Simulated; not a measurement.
# Sr3Ru2O7, r2SCAN: a self-consistent calculation at fixed positions

Program: an electronic-structure code (development build), plane waves with its own PAW datasets. The cell is strained, with displaced atoms. It was generated, and needn't be a real material.

## Input

Lengths are in Å, energies in eV and positions fractional. Keys for the starting density, mixing and convergence are left out.

```yaml
crystal:
  lattice:
    - [0.030531, 4.093636, -0.001117]
    - [3.959226, 0.030531, 0.009608]
    - [1.9695, 2.065035, -10.525167]
  atoms:
    - { symbol: Sr, position: [0.479272, 0.503526, 0.000688] }
    - { symbol: Sr, position: [0.279282, 0.315232, 0.381362] }
    - { symbol: Sr, position: [0.654818, 0.685271, 0.642172] }
    - { symbol: Ru, position: [0.087848, 0.105175, 0.806386] }
    - { symbol: Ru, position: [0.936833, 0.904498, 0.193984] }
    - { symbol: O, position: [0.995685, 0.95698, 0.989325] }
    - { symbol: O, position: [0.209172, 0.200678, 0.619649] }
    - { symbol: O, position: [0.808599, 0.820634, 0.377258] }
    - { symbol: O, position: [0.607476, 0.104511, 0.804264] }
    - { symbol: O, position: [0.119902, 0.593119, 0.803961] }
    - { symbol: O, position: [0.445215, 0.893211, 0.187773] }
    - { symbol: O, position: [0.885406, 0.388742, 0.189508] }
kpoints:
  mp_grid: { grid: [5, 5, 2], shift: [0.0, 0.5, 0.0] }
magnetization:
  spin_polarized: false
scf:
  occupations: { method: fermi_dirac, width: 0.0296 }
  lower_state_search: "off"
hamiltonian:
  pseudopotentials: { kind: paw }
  xc: r2scan
total_charge: -1
basis:
  ecutwfc: 500
```

## Result

- Free energy: -26422.4904 eV per cell, -2201.8742 eV per atom (its zero depends on the PAW datasets)
- Energy extrapolated to zero smearing: -26422.4749 eV per cell
- Valence electrons: 105
- k-points at the start of the run: 26
- Spin: not polarised

Electrons near each atom are the smooth valence density's integral over a sphere (radii in Å: Sr 1.40, Ru 1.40, O 0.95). The spheres may overlap, only waves up to 11 Å⁻¹ are summed, and the values aren't ionic charges.

| Atom | Electrons |
|---|---|
| Sr 1 | 8.01 |
| Sr 2 | 8.04 |
| Sr 3 | 8.08 |
| Ru 4 | 15.85 |
| Ru 5 | 15.65 |
| O 6 | 5.74 |
| O 7 | 5.70 |
| O 8 | 5.69 |
| O 9 | 5.75 |
| O 10 | 5.78 |
| O 11 | 5.72 |
| O 12 | 5.74 |

Long-wave Fourier components of the smooth valence density, as its integral over the cell times exp(-iG·r), in electrons:

| h k l | d, Å | Re | Im |
|---|---|---|---|
| 0 0 1 | 10.529 | 13.0 | 1.38 |
| 0 0 2 | 5.265 | -24.4 | 0.08 |
| 1 0 1 | 4.019 | 17.1 | -1.39 |
| 1 0 0 | 4.018 | 17.2 | -2.07 |
| 0 1 0 | 3.894 | 16.5 | 0.31 |
| 0 1 1 | 3.887 | 17.3 | 1.04 |
| 1 0 2 | 3.537 | -5.60 | 1.37 |
| 1 0 -1 | 3.535 | -4.17 | 2.59 |
| 0 0 3 | 3.510 | -11.0 | -1.90 |
| 0 1 -1 | 3.455 | -5.37 | 2.85 |
| 0 1 2 | 3.441 | -4.40 | 1.27 |
| 1 0 3 | 2.936 | -18.0 | 0.73 |
| 1 0 -2 | 2.934 | -17.3 | -4.57 |
| 0 1 -2 | 2.892 | -17.7 | -0.18 |

This state isn't known to be the ground state.
